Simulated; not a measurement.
# Ba6S18Ta6, a composed functional: a self-consistent calculation at fixed positions

Program: an electronic-structure code (development build), plane waves with its own PAW datasets. The cell is a slab in vacuum. It was generated, and needn't be a real material.

## Input

Lengths are in Å, energies in eV and positions fractional. Keys for the starting density, mixing and convergence are left out.

```yaml
crystal:
  lattice:
    - [7.0372, 0.0, 0.0]
    - [0.097187, -5.773144, 0.0]
    - [0.0, 0.0, 33.5560302]
  atoms:
    - { symbol: Ba, position: [0.768217, 0.763552, 0.25487781] }
    - { symbol: Ba, position: [0.241117, 0.733657, 0.43746286] }
    - { symbol: Ba, position: [0.759032, 0.750638, 0.62068403] }
    - { symbol: Ba, position: [0.750125, 0.245303, 0.37734219] }
    - { symbol: Ba, position: [0.242483, 0.234377, 0.56217712] }
    - { symbol: Ba, position: [0.744106, 0.236963, 0.74669233] }
    - { symbol: S, position: [0.252205, 0.235597, 0.37776011] }
    - { symbol: S, position: [0.727996, 0.23322, 0.5638018] }
    - { symbol: S, position: [0.254355, 0.24389, 0.74383067] }
    - { symbol: S, position: [0.990158, 0.742501, 0.34887758] }
    - { symbol: S, position: [0.479753, 0.748807, 0.52734555] }
    - { symbol: S, position: [0.98391, 0.738028, 0.71094016] }
    - { symbol: S, position: [0.000939, 0.243146, 0.28438386] }
    - { symbol: S, position: [0.484217, 0.251834, 0.4727753] }
    - { symbol: S, position: [0.984446, 0.226617, 0.65533098] }
    - { symbol: S, position: [0.250441, 0.749531, 0.25330768] }
    - { symbol: S, position: [0.761604, 0.74106, 0.43449212] }
    - { symbol: S, position: [0.247307, 0.73516, 0.62341896] }
    - { symbol: S, position: [0.506024, 0.256587, 0.28701137] }
    - { symbol: S, position: [0.003843, 0.241841, 0.46389998] }
    - { symbol: S, position: [0.481748, 0.25156, 0.650608] }
    - { symbol: S, position: [0.484763, 0.730768, 0.34500721] }
    - { symbol: S, position: [0.990047, 0.742814, 0.53145928] }
    - { symbol: S, position: [0.496654, 0.745019, 0.7120395] }
    - { symbol: Ta, position: [0.255979, 0.011543, 0.31571432] }
    - { symbol: Ta, position: [0.748907, 0.998239, 0.49839924] }
    - { symbol: Ta, position: [0.241995, 0.984738, 0.67936381] }
    - { symbol: Ta, position: [0.261584, 0.499716, 0.31714682] }
    - { symbol: Ta, position: [0.754168, 0.491585, 0.50159489] }
    - { symbol: Ta, position: [0.253711, 0.479717, 0.684378] }
kpoints:
  mp_grid: { grid: [3, 3, 1], shift: [0.0, 0.5, 0.0] }
magnetization:
  spin_polarized: false
scf:
  occupations: { method: methfessel_paxton, width: 0.0314 }
  lower_state_search: "off"
hamiltonian:
  pseudopotentials: { kind: paw }
  xc:
    exchange: { pbe: { weight: 1.0, kappa: 0.94, mu: 0.1025 } }
    correlation: pbesol
efield:
  axis: 3
  dipole_correction: true
basis:
  ecutwfc: 420
```

## Result

- Free energy: -109590.0422 eV per cell, -3653.0014 eV per atom (its zero depends on the PAW datasets)
- Energy extrapolated to zero smearing: -109590.0409 eV per cell
- Valence electrons: 246
- k-points at the start of the run: 5
- Spin: not polarised

Electrons near each atom are the smooth valence density's integral over a sphere (radii in Å: Ba 1.40, S 1.32, Ta 1.40). The spheres may overlap, only waves up to 11 Å⁻¹ are summed, and the values aren't ionic charges.

| Atom | Electrons |
|---|---|
| Ba 1 | 7.26 |
| Ba 2 | 7.28 |
| Ba 3 | 7.28 |
| Ba 4 | 7.27 |
| Ba 5 | 7.27 |
| Ba 6 | 7.26 |
| S 7 | 5.37 |
| S 8 | 5.31 |
| S 9 | 5.34 |
| S 10 | 5.28 |
| S 11 | 5.31 |
| S 12 | 5.32 |
| S 13 | 5.33 |
| S 14 | 5.34 |
| S 15 | 5.38 |
| S 16 | 5.29 |
| S 17 | 5.27 |
| S 18 | 5.44 |
| S 19 | 5.40 |
| S 20 | 5.30 |
| S 21 | 5.44 |
| S 22 | 5.51 |
| S 23 | 5.40 |
| S 24 | 5.36 |
| Ta 25 | 11.25 |
| Ta 26 | 11.15 |
| Ta 27 | 11.33 |
| Ta 28 | 11.34 |
| Ta 29 | 11.14 |
| Ta 30 | 11.33 |

Long-wave Fourier components of the smooth valence density, as its integral over the cell times exp(-iG·r), in electrons:

| h k l | d, Å | Re | Im |
|---|---|---|---|
| 0 0 1 | 33.556 | -143 | -0.47 |
| 0 0 2 | 16.778 | -23.7 | -0.33 |
| 0 0 3 | 11.185 | 51.3 | 0.78 |
| 0 0 4 | 8.389 | 29.4 | 0.55 |
| 1 0 0 | 7.036 | 0.78 | -18.6 |
| 1 0 1 | 6.886 | -0.92 | -2.32 |
| 1 0 -1 | 6.886 | -0.17 | -2.25 |
| 0 0 5 | 6.711 | -66.3 | -1.80 |
| 1 0 2 | 6.489 | -0.12 | 41.5 |
| 1 0 -2 | 6.489 | 0.75 | 42.5 |
| 1 0 3 | 5.956 | 0.41 | -55.8 |
| 1 0 -3 | 5.956 | -0.81 | -54.3 |
| 0 1 0 | 5.773 | 1.07 | -1.48 |
| 0 1 1 | 5.690 | 8.53 | 1.22 |

This state isn't known to be the ground state.
